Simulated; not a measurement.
# S, B3LYP: a self-consistent calculation at fixed positions

Program: an electronic-structure code (development build), plane waves with its own PAW datasets. The system is an isolated atom, molecule or cluster in a periodic box.

## Input

Lengths are in Å, energies in eV and positions fractional. Keys for the starting density, mixing and convergence are left out.

```yaml
crystal:
  lattice:
    - [9.423145, 0.0, 0.0]
    - [0.0, 9.004401, 0.0]
    - [0.0, 0.0, 9.347492]
  atoms:
    - { symbol: S, position: [0.5, 0.5, 0.5], spin: 1.4 }
  symmetry: { detect: false, time_reversal: true }
kpoints:
  mp_grid: { grid: [1, 1, 1], shift: [0, 0, 0] }
magnetization:
  spin_polarized: true
scf:
  occupations: { method: gaussian, width: 0.0213 }
hamiltonian:
  pseudopotentials: { kind: paw }
  xc: b3lyp
basis:
  ecutwfc: 420
```

## Result

- Free energy: -904.2445 eV per cell, -904.2445 eV per atom (its zero depends on the PAW datasets)
- Energy extrapolated to zero smearing: -904.2445 eV per cell
- Valence electrons: 6
- k-points at the start of the run: 1
- Spin: collinear
- Total spin moment of the cell: about 2.0 μB

Electrons near each atom are the smooth valence density's integral over a sphere (radii in Å: S 1.32). The spheres may overlap, only waves up to 11 Å⁻¹ are summed, and the values aren't ionic charges. The spin moments are the program's own, from other spheres that don't overlap.

| Atom | Electrons | Spin moment, μB |
|---|---|---|
| S 1 | 4.70 | 2.00 |

Long-wave Fourier components of the smooth valence density, as its integral over the cell times exp(-iG·r), in electrons:

| h k l | d, Å | Re | Im |
|---|---|---|---|
| 1 0 0 | 9.423 | -5.45 | 0.00 |
| 0 0 1 | 9.348 | -5.44 | 0.00 |
| 0 1 0 | 9.004 | -5.46 | 0.00 |
| 1 0 1 | 6.636 | 5.05 | 0.00 |
| 1 0 -1 | 6.636 | 4.84 | 0.00 |
| 1 1 0 | 6.510 | 4.96 | 0.00 |
| 1 -1 0 | 6.510 | 4.97 | 0.00 |
| 0 1 1 | 6.485 | 4.96 | 0.00 |
| 0 1 -1 | 6.485 | 4.95 | 0.00 |
| 1 1 1 | 5.342 | -4.61 | 0.00 |
| 1 1 -1 | 5.342 | -4.41 | 0.00 |
| 1 -1 1 | 5.342 | -4.61 | 0.00 |
| 1 -1 -1 | 5.342 | -4.43 | 0.00 |
| 2 0 0 | 4.712 | 4.11 | 0.00 |

This state isn't known to be the ground state.
